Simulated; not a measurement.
# Zn2In4Nb8Ti, r2SCAN: a self-consistent calculation at fixed positions

Program: an electronic-structure code (development build), plane waves with its own PAW datasets. The cell is a crystal's, with a point defect. It was generated, and needn't be a real material.

## Input

Lengths are in Å, energies in eV and positions fractional. Keys for the starting density, mixing and convergence are left out.

```yaml
crystal:
  lattice:
    - [-0.043639, 5.343708, 5.382474]
    - [5.393172, 0.000321, 5.338514]
    - [5.352108, 5.258684, 0.041385]
  atoms:
    - { symbol: Zn, position: [0.007854, 0.998136, 0.997745] }
    - { symbol: Zn, position: [0.252459, 0.234475, 0.25314] }
    - { symbol: In, position: [0.624661, 0.634083, 0.623702] }
    - { symbol: In, position: [0.123116, 0.637659, 0.616858] }
    - { symbol: In, position: [0.614979, 0.630983, 0.104262] }
    - { symbol: In, position: [0.632874, 0.108439, 0.637154] }
    - { symbol: Nb, position: [0.373455, 0.364109, 0.401403] }
    - { symbol: Nb, position: [0.409915, 0.861868, 0.859725] }
    - { symbol: Nb, position: [0.391421, 0.382848, 0.854099] }
    - { symbol: Nb, position: [0.875085, 0.407334, 0.866815] }
    - { symbol: Nb, position: [0.850744, 0.381593, 0.370367] }
    - { symbol: Nb, position: [0.856718, 0.853701, 0.878025] }
    - { symbol: Nb, position: [0.353621, 0.864052, 0.389688] }
    - { symbol: Nb, position: [0.863102, 0.854494, 0.410534] }
    - { symbol: Ti, position: [0.643119, 0.117844, 0.115183] }
kpoints:
  mp_grid: { grid: [3, 3, 3], shift: [0.0, 0.5, 0.5] }
magnetization:
  spin_polarized: false
scf:
  occupations: { method: fermi_dirac, width: 0.0625 }
  lower_state_search: "off"
hamiltonian:
  pseudopotentials: { kind: paw }
  xc: r2scan
basis:
  ecutwfc: 500
```

## Result

- Free energy: -68089.7704 eV per cell, -4539.3180 eV per atom (its zero depends on the PAW datasets)
- Energy extrapolated to zero smearing: -68089.6599 eV per cell
- Valence electrons: 192
- k-points at the start of the run: 14
- Spin: not polarised

Electrons near each atom are the smooth valence density's integral over a sphere (radii in Å: Zn 1.40, In 1.40, Nb 1.40, Ti 1.40). The spheres may overlap, only waves up to 11 Å⁻¹ are summed, and the values aren't ionic charges.

| Atom | Electrons |
|---|---|
| Zn 1 | 11.84 |
| Zn 2 | 12.08 |
| In 3 | 12.28 |
| In 4 | 12.34 |
| In 5 | 12.35 |
| In 6 | 12.31 |
| Nb 7 | 11.25 |
| Nb 8 | 11.48 |
| Nb 9 | 11.33 |
| Nb 10 | 11.42 |
| Nb 11 | 11.16 |
| Nb 12 | 11.49 |
| Nb 13 | 11.39 |
| Nb 14 | 11.50 |
| Ti 15 | 11.23 |

Long-wave Fourier components of the smooth valence density, as its integral over the cell times exp(-iG·r), in electrons:

| h k l | d, Å | Re | Im |
|---|---|---|---|
| 1 0 0 | 6.238 | -15.6 | 16.8 |
| 1 1 1 | 6.171 | -2.46 | -5.19 |
| 0 1 0 | 6.169 | 1.14 | 5.27 |
| 0 0 1 | 6.106 | -1.44 | 5.11 |
| 0 1 1 | 5.394 | -4.90 | -10.7 |
| 1 1 0 | 5.339 | -3.65 | 8.67 |
| 1 0 1 | 5.300 | -4.45 | 10.0 |
| 1 -1 0 | 3.811 | 11.3 | -1.23 |
| 1 0 -1 | 3.795 | 11.2 | 7.34 |
| 1 2 1 | 3.794 | 28.5 | 2.22 |
| 2 1 1 | 3.792 | 11.0 | 0.31 |
| 1 1 2 | 3.751 | 28.3 | 0.68 |
| 0 1 -1 | 3.732 | 28.2 | 0.95 |
| 1 -1 -1 | 3.264 | 16.0 | 15.0 |

This state isn't known to be the ground state.
